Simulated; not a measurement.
# Ni2LiSn, a composed functional: a self-consistent calculation at fixed positions

Program: an electronic-structure code (development build), plane waves with its own PAW datasets. The cell is a slab in vacuum. It was generated, and needn't be a real material.

## Input

Lengths are in Å, energies in eV and positions fractional. Keys for the starting density, mixing and convergence are left out.

```yaml
crystal:
  lattice:
    - [4.332573, 0.0, 0.0]
    - [2.169948, 3.694699, 0.0]
    - [0.0, 0.0, 11.461524]
  atoms:
    - { symbol: Ni, position: [0.55, 0.507215, 0.271962] }
    - { symbol: Ni, position: [0.889634, 0.854181, 0.111213] }
    - { symbol: Li, position: [0.553782, 0.505367, 0.037944] }
    - { symbol: Sn, position: [0.230436, 0.180455, 0.186523] }
kpoints:
  mp_grid: { grid: [5, 5, 1], shift: [0.0, 0.0, 0.0] }
magnetization:
  spin_polarized: false
scf:
  occupations: { method: cold, width: 0.1444 }
  lower_state_search: "off"
hamiltonian:
  pseudopotentials: { kind: paw }
  xc: { exchange: r2scan, correlation: pbe }
basis:
  ecutwfc: 500
```

## Result

- Free energy: -17929.8527 eV per cell, -4482.4632 eV per atom (its zero depends on the PAW datasets)
- Energy extrapolated to zero smearing: -17929.8503 eV per cell
- Valence electrons: 53
- k-points at the start of the run: 13
- Spin: not polarised

Electrons near each atom are the smooth valence density's integral over a sphere (radii in Å: Ni 1.38, Li 1.40, Sn 1.40). The spheres may overlap, only waves up to 11 Å⁻¹ are summed, and the values aren't ionic charges.

| Atom | Electrons |
|---|---|
| Ni 1 | 17.24 |
| Ni 2 | 17.44 |
| Li 3 | 2.63 |
| Sn 4 | 12.37 |

Long-wave Fourier components of the smooth valence density, as its integral over the cell times exp(-iG·r), in electrons:

| h k l | d, Å | Re | Im |
|---|---|---|---|
| 0 0 1 | 11.461 | 19.0 | -41.8 |
| 0 0 2 | 5.731 | -19.1 | -21.5 |
| 0 0 3 | 3.821 | -9.12 | 2.91 |
| 1 1 0 | 3.739 | 7.02 | 3.90 |
| 1 0 0 | 3.736 | -3.33 | 5.24 |
| 0 1 0 | 3.695 | -3.64 | 3.87 |
| 1 1 1 | 3.555 | -3.93 | 2.87 |
| 1 1 -1 | 3.555 | -3.20 | 15.7 |
| 1 0 1 | 3.552 | 11.3 | 9.55 |
| 1 0 -1 | 3.552 | 6.95 | -2.34 |
| 0 1 1 | 3.517 | 8.83 | 11.2 |
| 0 1 -1 | 3.517 | 7.95 | -0.02 |
| 1 1 2 | 3.131 | 5.26 | 17.8 |
| 1 1 -2 | 3.131 | -17.6 | 1.39 |

This state isn't known to be the ground state.
